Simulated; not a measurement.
# IrInSr2O6, PBE +U: a self-consistent calculation at fixed positions

Program: an electronic-structure code (development build), plane waves with its own PAW datasets. The cell is a known structure type with other elements put in, at an estimated volume. It was generated, and needn't be a real material.

## Input

Lengths are in Å, energies in eV and positions fractional. Keys for the starting density, mixing and convergence are left out.

```yaml
crystal:
  lattice:
    - [0.0, 4.15767722, 4.15767722]
    - [4.15767722, 0.0, 4.15767722]
    - [4.15767722, 4.15767722, 0.0]
  atoms:
    - { symbol: Ir, position: [0.0, 0.0, 0.0], spin: 1.0 }
    - { symbol: In, position: [0.5, 0.5, 0.5] }
    - { symbol: Sr, position: [0.25, 0.25, 0.25] }
    - { symbol: Sr, position: [0.75, 0.75, 0.75] }
    - { symbol: O, position: [0.759760424, 0.240239576, 0.240239576] }
    - { symbol: O, position: [0.240239576, 0.759760424, 0.759760424] }
    - { symbol: O, position: [0.240239576, 0.759760424, 0.240239576] }
    - { symbol: O, position: [0.759760424, 0.240239576, 0.759760424] }
    - { symbol: O, position: [0.240239576, 0.240239576, 0.759760424] }
    - { symbol: O, position: [0.759760424, 0.759760424, 0.240239576] }
kpoints:
  mp_grid: { grid: [4, 4, 4], shift: [0.0, 0.0, 0.0] }
magnetization:
  spin_polarized: true
scf:
  occupations: { method: fermi_dirac, width: 0.0399 }
hamiltonian:
  pseudopotentials: { kind: paw }
  xc: pbe
  hubbard:
    sites: [{ species: Ir, l: d, u_eff: 2.52 }]
    projectors: all-electron-ortho-atomic
basis:
  ecutwfc: 420
```

## Result

- Free energy: -28026.8072 eV per cell, -2802.6807 eV per atom (its zero depends on the PAW datasets)
- Energy extrapolated to zero smearing: -28026.8053 eV per cell
- Valence electrons: 86
- k-points at the start of the run: 36 (the crystal's symmetry wasn't imposed)
- Spin: collinear
- Total spin moment of the cell: about 2.0 μB

Electrons near each atom are the smooth valence density's integral over a sphere (radii in Å: Ir 1.40, In 1.40, Sr 1.40, O 0.95). The spheres may overlap, only waves up to 11 Å⁻¹ are summed, and the values aren't ionic charges. The spin moments are the program's own, from other spheres that don't overlap.

| Atom | Electrons | Spin moment, μB |
|---|---|---|
| Ir 1 | 16.37 | 0.82 |
| In 2 | 11.62 | 0.00 |
| Sr 3 | 7.94 | 0.00 |
| Sr 4 | 7.94 | 0.00 |
| O 5 | 5.66 | 0.12 |
| O 6 | 5.66 | 0.12 |
| O 7 | 5.66 | 0.12 |
| O 8 | 5.66 | 0.12 |
| O 9 | 5.66 | 0.12 |
| O 10 | 5.66 | 0.12 |

Eigenvalues of the Hubbard occupation matrices (spin up; spin down):

- Ir 1 5d: 0.49 0.49 0.99 0.99 0.99; 0.46 0.46 0.52 0.52 0.93

Long-wave Fourier components of the smooth valence density, as the integral over the cell of the density times exp(-iG·r), in electrons:

| h k l | d, Å | Re | Im |
|---|---|---|---|
| 0 0 1 | 4.801 | 5.25 | 0.00 |
| 0 1 0 | 4.801 | 5.25 | 0.00 |
| 1 0 0 | 4.801 | 5.25 | 0.00 |
| 1 1 1 | 4.801 | 5.24 | 0.00 |
| 0 1 1 | 4.158 | 19.7 | 0.00 |
| 1 0 1 | 4.158 | 19.7 | 0.00 |
| 1 1 0 | 4.158 | 19.7 | 0.00 |
| 0 1 -1 | 2.940 | 17.1 | 0.00 |
| 1 0 -1 | 2.940 | 17.1 | 0.00 |
| 1 1 2 | 2.940 | 17.0 | 0.00 |
| 1 2 1 | 2.940 | 17.0 | 0.00 |
| 1 -1 0 | 2.940 | 17.1 | 0.00 |
| 2 1 1 | 2.940 | 17.0 | 0.00 |
| 0 1 2 | 2.507 | 1.17 | 0.00 |

This state isn't known to be the ground state.
